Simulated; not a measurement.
# La3GaBr3Be, revPBE: a self-consistent calculation at fixed positions

Program: an electronic-structure code (development build), plane waves with its own PAW datasets. The cell is a crystal's, with a point defect. It was generated, and needn't be a real material.

## Input

Lengths are in Å, energies in eV and positions fractional. Keys for the starting density, mixing and convergence are left out.

```yaml
crystal:
  lattice:
    - [6.258869, -0.024921, 0.001334]
    - [-0.024921, 6.078125, -0.090932]
    - [0.001334, -0.090932, 6.101455]
  atoms:
    - { symbol: La, position: [0.490935, 0.491756, 0.010763] }
    - { symbol: La, position: [0.018454, 0.512076, 0.498993] }
    - { symbol: La, position: [0.501228, 0.008891, 0.500729] }
    - { symbol: Ga, position: [0.518344, 0.505661, 0.482262] }
    - { symbol: Br, position: [0.472965, 0.990464, 0.021828] }
    - { symbol: Br, position: [0.008878, 0.51505, 0.99812] }
    - { symbol: Br, position: [0.989554, 0.981632, 0.499901] }
    - { symbol: Be, position: [0.007898, 0.04994, 0.97998] }
kpoints:
  mp_grid: { grid: [3, 3, 3], shift: [0.0, 0.5, 0.5] }
magnetization:
  spin_polarized: false
scf:
  occupations: { method: fermi_dirac }
  lower_state_search: "off"
hamiltonian:
  pseudopotentials: { kind: paw }
  xc: revpbe
total_charge: 2
basis:
  ecutwfc: 420
```

## Result

- Free energy: -31037.3895 eV per cell, -3879.6737 eV per atom (its zero depends on the PAW datasets)
- Energy extrapolated to zero smearing: -31037.3114 eV per cell
- Valence electrons: 67
- k-points at the start of the run: 14
- Spin: not polarised

Electrons near each atom are the smooth valence density's integral over a sphere (radii in Å: La 1.40, Ga 1.40, Br 1.40, Be 1.31). The spheres may overlap, only waves up to 11 Å⁻¹ are summed, and the values aren't ionic charges.

| Atom | Electrons |
|---|---|
| La 1 | 8.09 |
| La 2 | 8.09 |
| La 3 | 8.09 |
| Ga 4 | 12.02 |
| Br 5 | 6.09 |
| Br 6 | 6.07 |
| Br 7 | 6.07 |
| Be 8 | 1.01 |

Long-wave Fourier components of the smooth valence density, as its integral over the cell times exp(-iG·r), in electrons:

| h k l | d, Å | Re | Im |
|---|---|---|---|
| 1 0 0 | 6.259 | -13.1 | -0.97 |
| 0 0 1 | 6.099 | -13.1 | -2.50 |
| 0 1 0 | 6.076 | -13.1 | 1.29 |
| 1 -1 0 | 4.377 | 0.86 | -1.55 |
| 0 1 -1 | 4.370 | 0.71 | -2.08 |
| 1 0 1 | 4.369 | 0.93 | 0.10 |
| 1 0 -1 | 4.368 | 0.91 | -4.67 |
| 1 1 0 | 4.342 | 0.94 | 0.91 |
| 0 1 1 | 4.242 | 1.05 | 0.19 |
| 1 -1 1 | 3.593 | -5.14 | -0.21 |
| 1 1 -1 | 3.573 | -4.65 | 0.49 |
| 1 -1 -1 | 3.520 | -4.86 | 1.60 |
| 1 1 1 | 3.502 | -5.13 | -1.31 |
| 2 0 0 | 3.129 | 31.1 | -1.53 |

This state isn't known to be the ground state.
